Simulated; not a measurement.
# Dy2Cl2O4H4, r2SCAN: a self-consistent calculation at fixed positions

Program: an electronic-structure code (development build), plane waves with its own PAW datasets. The cell is strained, with displaced atoms. It was generated, and needn't be a real material.

## Input

Lengths are in Å, energies in eV and positions fractional. Keys for the starting density, mixing and convergence are left out.

```yaml
crystal:
  lattice:
    - [6.208632, 0.109401, 0.227617]
    - [0.064394, 3.669899, 0.086158]
    - [-1.821323, 0.112517, 6.09575]
  atoms:
    - { symbol: Dy, position: [0.287651, 0.217652, 0.121687] }
    - { symbol: Dy, position: [0.701181, 0.742049, 0.894935] }
    - { symbol: Cl, position: [0.226248, 0.726669, 0.42633] }
    - { symbol: Cl, position: [0.771326, 0.279671, 0.559149] }
    - { symbol: O, position: [0.097629, 0.745203, 0.864519] }
    - { symbol: O, position: [0.88767, 0.24871, 0.093336] }
    - { symbol: H, position: [0.124991, 0.730065, 0.774094] }
    - { symbol: H, position: [0.884587, 0.23925, 0.244961] }
    - { symbol: O, position: [0.567442, 0.739813, 0.152959] }
    - { symbol: O, position: [0.4296, 0.262736, 0.832488] }
    - { symbol: H, position: [0.684238, 0.729739, 0.325663] }
    - { symbol: H, position: [0.343455, 0.21165, 0.694198] }
kpoints:
  mp_grid: { grid: [3, 5, 3], shift: [0.0, 0.0, 0.5] }
magnetization:
  spin_polarized: false
scf:
  occupations: { method: cold, width: 0.1096 }
hamiltonian:
  pseudopotentials: { kind: paw }
  xc: r2scan
basis:
  ecutwfc: 500
```

## Result

- Free energy: -25739.7244 eV per cell, -2144.9770 eV per atom (its zero depends on the PAW datasets)
- Energy extrapolated to zero smearing: -25739.6798 eV per cell
- Valence electrons: 82
- k-points at the start of the run: 23
- Spin: not polarised

Electrons near each atom are the smooth valence density's integral over a sphere (radii in Å: Dy 1.40, Cl 1.28, O 0.95, H 0.66). The spheres may overlap, only waves up to 11 Å⁻¹ are summed, and the values aren't ionic charges.

| Atom | Electrons |
|---|---|
| Dy 1 | 17.70 |
| Dy 2 | 17.89 |
| Cl 3 | 6.29 |
| Cl 4 | 6.26 |
| O 5 | 6.19 |
| O 6 | 5.90 |
| H 7 | 2.37 |
| H 8 | 1.05 |
| O 9 | 5.83 |
| O 10 | 5.94 |
| H 11 | 0.68 |
| H 12 | 1.13 |

Long-wave Fourier components of the smooth valence density, as its integral over the cell times exp(-iG·r), in electrons:

| h k l | d, Å | Re | Im |
|---|---|---|---|
| 0 0 1 | 6.154 | 29.3 | -0.33 |
| 1 0 0 | 6.009 | -8.36 | 0.01 |
| 1 0 -1 | 4.971 | 7.88 | 1.14 |
| 1 0 1 | 3.842 | -18.2 | 1.64 |
| 0 1 0 | 3.665 | -0.16 | 0.37 |
| 0 1 1 | 3.214 | -10.1 | -1.60 |
| 1 1 0 | 3.196 | -15.8 | -3.76 |
| 0 1 -1 | 3.088 | 14.0 | 3.07 |
| 0 0 2 | 3.077 | 4.12 | 0.37 |
| 1 0 -2 | 3.071 | 13.8 | 4.60 |
| 1 -1 0 | 3.067 | 15.3 | -2.71 |
| 2 0 -1 | 3.016 | -12.8 | -3.56 |
| 2 0 0 | 3.005 | -20.5 | -1.31 |
| 1 1 -1 | 2.952 | -12.1 | -4.71 |

This state isn't known to be the ground state.
